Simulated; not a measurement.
# Ce2Au4In2, PBE: a self-consistent calculation at fixed positions

Program: an electronic-structure code (development build), plane waves with its own PAW datasets. The cell is strained, with displaced atoms. It was generated, and needn't be a real material.

## Input

Lengths are in Å, energies in eV and positions fractional. Keys for the starting density, mixing and convergence are left out.

```yaml
crystal:
  lattice:
    - [-3.656659, 7.149698, 3.641014]
    - [3.688428, 0.099336, 3.474111]
    - [3.800142, 3.652779, -0.012377]
  atoms:
    - { symbol: Ce, position: [0.010843, 0.999369, 0.003102] }
    - { symbol: Ce, position: [0.501661, 0.502818, 0.00573] }
    - { symbol: Au, position: [0.122167, 0.365609, 0.241212] }
    - { symbol: Au, position: [0.622022, 0.854592, 0.251407] }
    - { symbol: Au, position: [0.373501, 0.135057, 0.746009] }
    - { symbol: Au, position: [0.863955, 0.620022, 0.757772] }
    - { symbol: In, position: [0.243261, 0.744845, 0.497144] }
    - { symbol: In, position: [0.74624, 0.246662, 0.489638] }
kpoints:
  mp_grid: { grid: [2, 4, 4], shift: [0.5, 0.5, 0.5] }
magnetization:
  spin_polarized: false
scf:
  occupations: { method: fermi_dirac }
  lower_state_search: "off"
hamiltonian:
  pseudopotentials: { kind: paw }
  xc: pbe
basis:
  ecutwfc: 420
```

## Result

- Free energy: -76949.2752 eV per cell, -9618.6594 eV per atom (its zero depends on the PAW datasets)
- Energy extrapolated to zero smearing: -76949.0273 eV per cell
- Valence electrons: 126
- k-points at the start of the run: 16
- Spin: not polarised

Electrons near each atom are the smooth valence density's integral over a sphere (radii in Å: Ce 1.40, Au 1.40, In 1.40). The spheres may overlap, only waves up to 11 Å⁻¹ are summed, and the values aren't ionic charges.

| Atom | Electrons |
|---|---|
| Ce 1 | 9.30 |
| Ce 2 | 9.30 |
| Au 3 | 17.84 |
| Au 4 | 17.82 |
| Au 5 | 17.83 |
| Au 6 | 17.82 |
| In 7 | 11.39 |
| In 8 | 11.38 |

Long-wave Fourier components of the smooth valence density, as its integral over the cell times exp(-iG·r), in electrons:

| h k l | d, Å | Re | Im |
|---|---|---|---|
| 1 0 0 | 8.376 | -0.59 | 0.12 |
| 0 1 1 | 4.480 | -0.08 | 0.10 |
| 1 0 1 | 4.359 | 1.09 | -0.77 |
| 0 0 1 | 4.225 | -3.95 | -1.19 |
| 1 1 1 | 4.210 | -8.59 | -3.25 |
| 0 1 0 | 4.209 | -1.89 | -0.16 |
| 2 0 0 | 4.188 | -6.31 | -2.51 |
| 1 -1 0 | 4.059 | -1.42 | -0.61 |
| 1 -1 -1 | 3.734 | -24.8 | 0.18 |
| 2 0 1 | 3.587 | -24.7 | -2.84 |
| 1 1 0 | 3.521 | -24.3 | -3.13 |
| 1 0 -1 | 3.373 | 1.20 | 0.28 |
| 2 1 1 | 3.305 | 1.20 | 0.85 |
| 2 -1 0 | 3.271 | -0.63 | 0.15 |

This state isn't known to be the ground state.
